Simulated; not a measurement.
# Br6MnRb2Na, a composed functional: a self-consistent calculation at fixed positions

Program: an electronic-structure code (development build), plane waves with its own PAW datasets. The cell is a known structure type with other elements put in, at an estimated volume. It was generated, and needn't be a real material.

## Input

Lengths are in Å, energies in eV and positions fractional. Keys for the starting density, mixing and convergence are left out.

```yaml
crystal:
  lattice:
    - [0.0, 6.97564, 0.0]
    - [6.97564, 0.0, 0.0]
    - [3.48782, 3.48782, -5.106428]
  atoms:
    - { symbol: Br, position: [0.231, 0.231, 0.538] }
    - { symbol: Br, position: [0.769, 0.769, 0.462] }
    - { symbol: Mn, position: [0.0, 0.0, 0.0] }
    - { symbol: Rb, position: [0.75, 0.25, 0.5] }
    - { symbol: Rb, position: [0.25, 0.75, 0.5] }
    - { symbol: Br, position: [0.221, 0.221, 0.0] }
    - { symbol: Br, position: [0.221, 0.779, 0.0] }
    - { symbol: Br, position: [0.779, 0.779, 0.0] }
    - { symbol: Br, position: [0.779, 0.221, 0.0] }
    - { symbol: Na, position: [0.5, 0.5, 0.0] }
kpoints:
  mp_grid: { grid: [3, 3, 4], shift: [0.0, 0.0, 0.0] }
magnetization:
  spin_polarized: false
scf:
  occupations: { method: fermi_dirac }
  lower_state_search: "off"
hamiltonian:
  pseudopotentials: { kind: paw }
  xc: { exchange: r2scan, correlation: pbesol }
total_charge: -1
basis:
  ecutwfc: 500
```

## Result

- Free energy: -28766.9819 eV per cell, -2876.6982 eV per atom (its zero depends on the PAW datasets)
- Energy extrapolated to zero smearing: -28766.8677 eV per cell
- Valence electrons: 85
- k-points at the start of the run: 14
- Spin: not polarised

Electrons near each atom are the smooth valence density's integral over a sphere (radii in Å: Br 1.40, Mn 1.40, Rb 1.40, Na 1.40). The spheres may overlap, only waves up to 11 Å⁻¹ are summed, and the values aren't ionic charges.

| Atom | Electrons |
|---|---|
| Br 1 | 6.33 |
| Br 2 | 6.33 |
| Mn 3 | 15.83 |
| Rb 4 | 7.49 |
| Rb 5 | 7.49 |
| Br 6 | 6.44 |
| Br 7 | 6.44 |
| Br 8 | 6.44 |
| Br 9 | 6.44 |
| Na 10 | 8.39 |

Long-wave Fourier components of the smooth valence density, as its integral over the cell times exp(-iG·r), in electrons:

| h k l | d, Å | Re | Im |
|---|---|---|---|
| 0 1 0 | 5.760 | 10.7 | 0.00 |
| 0 1 1 | 5.760 | 10.7 | 0.00 |
| 1 0 0 | 5.760 | 10.7 | 0.00 |
| 1 0 1 | 5.760 | 10.7 | 0.00 |
| 0 0 1 | 5.106 | 18.5 | 0.00 |
| 1 1 1 | 4.933 | 18.7 | 0.00 |
| 1 -1 0 | 4.933 | 18.7 | 0.00 |
| 1 1 0 | 3.548 | 21.5 | 0.00 |
| 1 1 2 | 3.548 | 21.5 | 0.00 |
| 1 -1 1 | 3.548 | 21.5 | 0.00 |
| 1 -1 -1 | 3.548 | 21.5 | 0.00 |
| 0 2 1 | 3.488 | 21.6 | 0.00 |
| 2 0 1 | 3.488 | 21.6 | 0.00 |
| 0 1 2 | 3.059 | 4.05 | 0.00 |

This state isn't known to be the ground state.
